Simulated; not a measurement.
# Cu3I, PBE: a self-consistent calculation at fixed positions

Program: an electronic-structure code (development build), plane waves with its own PAW datasets. The cell is disordered. It was generated, and needn't be a real material.

## Input

Lengths are in Å, energies in eV and positions fractional. Keys for the starting density, mixing and convergence are left out.

```yaml
crystal:
  lattice:
    - [4.581761, -0.532819, 0.355664]
    - [-0.114753, 4.669229, -0.092483]
    - [-0.64147, -0.032204, 4.978738]
  atoms:
    - { symbol: Cu, position: [0.815294, 0.138524, 0.144874] }
    - { symbol: Cu, position: [0.408356, 0.579486, 0.037173] }
    - { symbol: Cu, position: [0.34704, 0.217305, 0.526654] }
    - { symbol: I, position: [0.904603, 0.691207, 0.651183] }
kpoints:
  mp_grid: { grid: [4, 4, 4], shift: [0.5, 0.0, 0.0] }
magnetization:
  spin_polarized: false
scf:
  occupations: { method: fermi_dirac }
  lower_state_search: "off"
hamiltonian:
  pseudopotentials: { kind: paw }
  xc: pbe
basis:
  ecutwfc: 420
```

## Result

- Free energy: -27384.7932 eV per cell, -6846.1983 eV per atom (its zero depends on the PAW datasets)
- Energy extrapolated to zero smearing: -27384.7802 eV per cell
- Valence electrons: 74
- k-points at the start of the run: 32
- Spin: not polarised

Electrons near each atom are the smooth valence density's integral over a sphere (radii in Å: Cu 1.40, I 1.40). The spheres may overlap, only waves up to 11 Å⁻¹ are summed, and the values aren't ionic charges.

| Atom | Electrons |
|---|---|
| Cu 1 | 17.94 |
| Cu 2 | 17.95 |
| Cu 3 | 17.95 |
| I 4 | 14.98 |

Long-wave Fourier components of the smooth valence density, as its integral over the cell times exp(-iG·r), in electrons:

| h k l | d, Å | Re | Im |
|---|---|---|---|
| 0 0 1 | 5.011 | 2.25 | -3.46 |
| 0 1 0 | 4.623 | -5.30 | -8.85 |
| 1 0 0 | 4.574 | -6.04 | -0.02 |
| 1 -1 0 | 3.511 | 13.7 | 5.09 |
| 1 0 -1 | 3.472 | -11.7 | 4.96 |
| 0 1 -1 | 3.450 | 5.89 | 16.2 |
| 0 1 1 | 3.348 | -21.2 | 1.28 |
| 1 0 1 | 3.292 | 0.76 | 13.2 |
| 1 1 0 | 3.042 | 6.72 | 16.9 |
| 1 -1 -1 | 2.900 | -30.7 | 29.0 |
| 1 -1 1 | 2.851 | 14.1 | 42.4 |
| 1 1 -1 | 2.667 | 39.8 | 16.8 |
| 1 1 1 | 2.539 | 35.5 | -25.6 |
| 0 0 2 | 2.506 | 18.4 | -31.2 |

This state isn't known to be the ground state.
